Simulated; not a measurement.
# Sn2Na2N2Zn2Ge2Li4, r2SCAN: a self-consistent calculation at fixed positions

Program: an electronic-structure code (development build), plane waves with its own PAW datasets. The cell is a stack of two films. It was generated, and needn't be a real material.

## Input

Lengths are in Å, energies in eV and positions fractional. Keys for the starting density, mixing and convergence are left out.

```yaml
crystal:
  lattice:
    - [3.858051, 0.025352, -0.012878]
    - [1.907068, -3.360904, -0.001494]
    - [-0.06116, -0.027118, 18.477204]
  atoms:
    - { symbol: Sn, position: [0.220121, 0.851632, 0.069669] }
    - { symbol: Sn, position: [0.201298, 0.914028, 0.298223] }
    - { symbol: Na, position: [0.649146, 0.157538, 0.169093] }
    - { symbol: Na, position: [0.921295, 0.432505, 0.378963] }
    - { symbol: "N", position: [0.862191, 0.529554, 0.087346] }
    - { symbol: "N", position: [0.547209, 0.05574, 0.324697] }
    - { symbol: Zn, position: [0.72391, 0.171691, 0.703112] }
    - { symbol: Zn, position: [0.068867, 0.511923, 0.951231] }
    - { symbol: Ge, position: [0.481615, 0.820322, 0.638269] }
    - { symbol: Ge, position: [0.81638, 0.059081, 0.867356] }
    - { symbol: Li, position: [0.861585, 0.109731, 0.502267] }
    - { symbol: Li, position: [0.100769, 0.376851, 0.753977] }
    - { symbol: Li, position: [0.084154, 0.48034, 0.579897] }
    - { symbol: Li, position: [0.437803, 0.757851, 0.818482] }
kpoints:
  mp_grid: { grid: [5, 5, 1], shift: [0.0, 0.0, 0.5] }
magnetization:
  spin_polarized: false
scf:
  occupations: { method: fermi_dirac }
  lower_state_search: "off"
hamiltonian:
  pseudopotentials: { kind: paw }
  xc: r2scan
basis:
  ecutwfc: 500
```

## Result

- Free energy: -31895.0377 eV per cell, -2278.2170 eV per atom (its zero depends on the PAW datasets)
- Energy extrapolated to zero smearing: -31894.9644 eV per cell
- Valence electrons: 120
- k-points at the start of the run: 13
- Spin: not polarised

Electrons near each atom are the smooth valence density's integral over a sphere (radii in Å: Sn 1.40, Na 1.40, N 1.02, Zn 1.40, Ge 1.40, Li 1.40). The spheres may overlap, only waves up to 11 Å⁻¹ are summed, and the values aren't ionic charges.

| Atom | Electrons |
|---|---|
| Sn 1 | 12.30 |
| Sn 2 | 12.94 |
| Na 3 | 8.41 |
| Na 4 | 8.67 |
| N 5 | 4.70 |
| N 6 | 5.01 |
| Zn 7 | 11.47 |
| Zn 8 | 11.06 |
| Ge 9 | 13.05 |
| Ge 10 | 12.92 |
| Li 11 | 2.42 |
| Li 12 | 3.01 |
| Li 13 | 2.93 |
| Li 14 | 3.07 |

Long-wave Fourier components of the smooth valence density, as its integral over the cell times exp(-iG·r), in electrons:

| h k l | d, Å | Re | Im |
|---|---|---|---|
| 0 0 1 | 18.477 | 12.2 | 2.98 |
| 0 0 2 | 9.238 | -11.1 | -1.53 |
| 0 0 3 | 6.159 | 24.3 | 1.37 |
| 0 0 4 | 4.619 | -25.2 | -4.84 |
| 0 0 5 | 3.695 | -20.7 | -3.52 |
| 0 1 0 | 3.373 | 18.0 | 0.15 |
| 1 0 0 | 3.368 | 8.37 | 7.39 |
| 1 1 0 | 3.330 | 9.01 | -2.49 |
| 0 1 1 | 3.320 | 0.69 | 1.96 |
| 1 0 -1 | 3.318 | 25.3 | 1.81 |
| 0 1 -1 | 3.317 | -3.95 | 2.27 |
| 1 0 1 | 3.309 | -0.95 | -7.88 |
| 1 1 -1 | 3.280 | 13.2 | 13.8 |
| 1 1 1 | 3.275 | -1.29 | 14.6 |

This state isn't known to be the ground state.
